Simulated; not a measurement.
# Al2S8P2, PBE: a self-consistent calculation at fixed positions

Program: an electronic-structure code (development build), plane waves with its own PAW datasets. The cell is strained, with displaced atoms. It was generated, and needn't be a real material.

## Input

Lengths are in Å, energies in eV and positions fractional. Keys for the starting density, mixing and convergence are left out.

```yaml
crystal:
  lattice:
    - [5.65824, -0.048259, -0.038149]
    - [-0.048775, 5.599052, -0.004073]
    - [-0.061542, -0.006501, 9.044116]
  atoms:
    - { symbol: Al, position: [0.502353, 0.00432, 0.500267] }
    - { symbol: S, position: [0.188158, 0.241453, 0.121418] }
    - { symbol: S, position: [0.798717, 0.733508, 0.12869] }
    - { symbol: S, position: [0.208806, 0.739555, 0.875993] }
    - { symbol: S, position: [0.786429, 0.264503, 0.882771] }
    - { symbol: Al, position: [0.990347, 0.999686, 0.994841] }
    - { symbol: S, position: [0.724982, 0.798557, 0.636401] }
    - { symbol: S, position: [0.265861, 0.194684, 0.633853] }
    - { symbol: S, position: [0.734894, 0.198837, 0.366193] }
    - { symbol: S, position: [0.25812, 0.794468, 0.367741] }
    - { symbol: P, position: [0.000926, 0.491005, 0.000622] }
    - { symbol: P, position: [0.004446, 0.985569, 0.490326] }
kpoints:
  mp_grid: { grid: [3, 3, 2], shift: [0.5, 0.5, 0.5] }
magnetization:
  spin_polarized: false
scf:
  occupations: { method: fermi_dirac }
  lower_state_search: "off"
hamiltonian:
  pseudopotentials: { kind: paw }
  xc: pbe
basis:
  ecutwfc: 420
```

## Result

- Free energy: -9807.4946 eV per cell, -817.2912 eV per atom (its zero depends on the PAW datasets)
- Energy extrapolated to zero smearing: -9807.4940 eV per cell
- Valence electrons: 64
- k-points at the start of the run: 9
- Spin: not polarised

Electrons near each atom are the smooth valence density's integral over a sphere (radii in Å: Al 1.40, S 1.32, P 1.39). The spheres may overlap, only waves up to 11 Å⁻¹ are summed, and the values aren't ionic charges.

| Atom | Electrons |
|---|---|
| Al 1 | 3.29 |
| S 2 | 5.57 |
| S 3 | 5.44 |
| S 4 | 5.42 |
| S 5 | 5.57 |
| Al 6 | 3.06 |
| S 7 | 5.34 |
| S 8 | 5.37 |
| S 9 | 5.39 |
| S 10 | 5.44 |
| P 11 | 5.38 |
| P 12 | 4.73 |

Long-wave Fourier components of the smooth valence density, as the integral over the cell of the density times exp(-iG·r), in electrons:

| h k l | d, Å | Re | Im |
|---|---|---|---|
| 0 0 1 | 9.043 | 1.15 | -0.30 |
| 1 0 0 | 5.657 | 10.8 | 0.17 |
| 0 1 0 | 5.598 | 8.38 | 0.18 |
| 1 0 -1 | 4.826 | 7.53 | 1.50 |
| 1 0 1 | 4.767 | 8.10 | -0.81 |
| 0 1 -1 | 4.764 | -10.3 | -0.47 |
| 0 1 1 | 4.757 | -10.5 | -0.99 |
| 0 0 2 | 4.522 | 7.56 | 0.31 |
| 1 -1 0 | 4.014 | -1.09 | -0.51 |
| 1 1 0 | 3.945 | -0.39 | -0.79 |
| 1 -1 -1 | 3.680 | -2.46 | -0.05 |
| 1 -1 1 | 3.657 | -2.73 | 0.51 |
| 1 1 -1 | 3.630 | -2.18 | -0.02 |
| 1 1 1 | 3.602 | -2.32 | -1.60 |

This state isn't known to be the ground state.
